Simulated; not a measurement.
# Rh4La2, PBE: a self-consistent calculation at fixed positions

Program: an electronic-structure code (development build), plane waves with its own PAW datasets. The cell is a known structure type with other elements put in, at an estimated volume. It was generated, and needn't be a real material.

## Input

Lengths are in Å, energies in eV and positions fractional. Keys for the starting density, mixing and convergence are left out.

```yaml
crystal:
  lattice:
    - [0.0, 3.908276, 3.908276]
    - [3.908276, 0.0, 3.908276]
    - [3.908276, 3.908276, 0.0]
  atoms:
    - { symbol: Rh, position: [0.625, 0.625, 0.625] }
    - { symbol: Rh, position: [0.125, 0.625, 0.625] }
    - { symbol: Rh, position: [0.625, 0.625, 0.125] }
    - { symbol: Rh, position: [0.625, 0.125, 0.625] }
    - { symbol: La, position: [0.0, 0.0, 0.0] }
    - { symbol: La, position: [0.25, 0.25, 0.25] }
kpoints:
  mp_grid: { grid: [4, 4, 4], shift: [0.0, 0.0, 0.0] }
magnetization:
  spin_polarized: false
scf:
  occupations: { method: gaussian, width: 0.0636 }
  lower_state_search: "off"
hamiltonian:
  pseudopotentials: { kind: paw }
  xc: pbe
basis:
  ecutwfc: 420
```

## Result

- Free energy: -38115.6086 eV per cell, -6352.6014 eV per atom (its zero depends on the PAW datasets)
- Energy extrapolated to zero smearing: -38115.6041 eV per cell
- Valence electrons: 90
- k-points at the start of the run: 8
- Spin: not polarised

Electrons near each atom are the smooth valence density's integral over a sphere (radii in Å: Rh 1.40, La 1.40). The spheres may overlap, only waves up to 11 Å⁻¹ are summed, and the values aren't ionic charges.

| Atom | Electrons |
|---|---|
| Rh 1 | 16.21 |
| Rh 2 | 16.21 |
| Rh 3 | 16.21 |
| Rh 4 | 16.21 |
| La 5 | 8.30 |
| La 6 | 8.30 |

Long-wave Fourier components of the smooth valence density, as its integral over the cell times exp(-iG·r), in electrons:

| h k l | d, Å | Re | Im |
|---|---|---|---|
| 0 1 0 | 4.513 | -12.7 | 12.7 |
| 1 0 0 | 4.513 | -12.7 | 12.7 |
| 0 0 1 | 4.513 | -12.7 | 12.7 |
| 1 1 1 | 4.513 | -12.7 | -12.7 |
| 0 1 -1 | 2.764 | 6.73 | 0.00 |
| 1 0 -1 | 2.764 | 6.73 | 0.00 |
| 1 2 1 | 2.764 | 6.73 | 0.00 |
| 1 -1 0 | 2.764 | 6.73 | 0.00 |
| 2 1 1 | 2.764 | 6.73 | 0.00 |
| 1 1 2 | 2.764 | 6.73 | 0.00 |
| 0 2 1 | 2.357 | 14.2 | 14.2 |
| 1 2 0 | 2.357 | 14.2 | 14.2 |
| 2 0 1 | 2.357 | 14.2 | 14.2 |
| 2 1 0 | 2.357 | 14.2 | 14.2 |

This state isn't known to be the ground state.
